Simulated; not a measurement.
# Ru2, PBE: a self-consistent calculation at fixed positions

Program: an electronic-structure code (development build), plane waves with its own PAW datasets. The cell is a known structure type with other elements put in, then strained and with its atoms displaced. It was generated, and needn't be a real material.

## Input

Lengths are in Å, energies in eV and positions fractional. Keys for the starting density, mixing and convergence are left out.

```yaml
crystal:
  lattice:
    - [3.136633, 0.05828, 0.114816]
    - [0.05828, 3.163371, -0.004527]
    - [0.114816, -0.004527, 3.073169]
  atoms:
    - { symbol: Ru, position: [0.491486, 0.490219, 0.595922] }
    - { symbol: Ru, position: [0.039342, 0.946135, 0.064054] }
kpoints:
  mp_grid: { grid: [6, 6, 6], shift: [0.0, 0.0, 0.0] }
magnetization:
  spin_polarized: false
scf:
  occupations: { method: fermi_dirac }
  lower_state_search: "off"
hamiltonian:
  pseudopotentials: { kind: paw }
  xc: pbe
basis:
  ecutwfc: 420
```

## Result

- Free energy: -11755.9555 eV per cell, -5877.9778 eV per atom (its zero depends on the PAW datasets)
- Energy extrapolated to zero smearing: -11755.8861 eV per cell
- Valence electrons: 32
- k-points at the start of the run: 112
- Spin: not polarised

Electrons near each atom are the smooth valence density's integral over a sphere (radii in Å: Ru 1.40). The spheres may overlap, only waves up to 11 Å⁻¹ are summed, and the values aren't ionic charges.

| Atom | Electrons |
|---|---|
| Ru 1 | 15.19 |
| Ru 2 | 15.19 |

Long-wave Fourier components of the smooth valence density, as its integral over the cell times exp(-iG·r), in electrons:

| h k l | d, Å | Re | Im |
|---|---|---|---|
| 0 1 0 | 3.162 | -0.56 | 2.76 |
| 1 0 0 | 3.128 | -0.29 | -3.02 |
| 0 0 1 | 3.067 | 0.96 | 1.74 |
| 1 0 1 | 2.276 | 11.5 | -7.88 |
| 1 1 0 | 2.266 | 13.8 | 1.43 |
| 0 1 -1 | 2.207 | 10.2 | 8.64 |
| 0 1 1 | 2.196 | 12.3 | -3.85 |
| 1 -1 0 | 2.184 | 12.1 | -3.69 |
| 1 0 -1 | 2.113 | 11.2 | 4.79 |
| 1 1 1 | 1.868 | 0.35 | 0.84 |
| 1 -1 1 | 1.827 | -1.32 | -1.29 |
| 1 1 -1 | 1.781 | 0.60 | -0.86 |
| 1 -1 -1 | 1.734 | 0.68 | -3.25 |
| 0 2 0 | 1.581 | 6.30 | 2.66 |

This state isn't known to be the ground state.
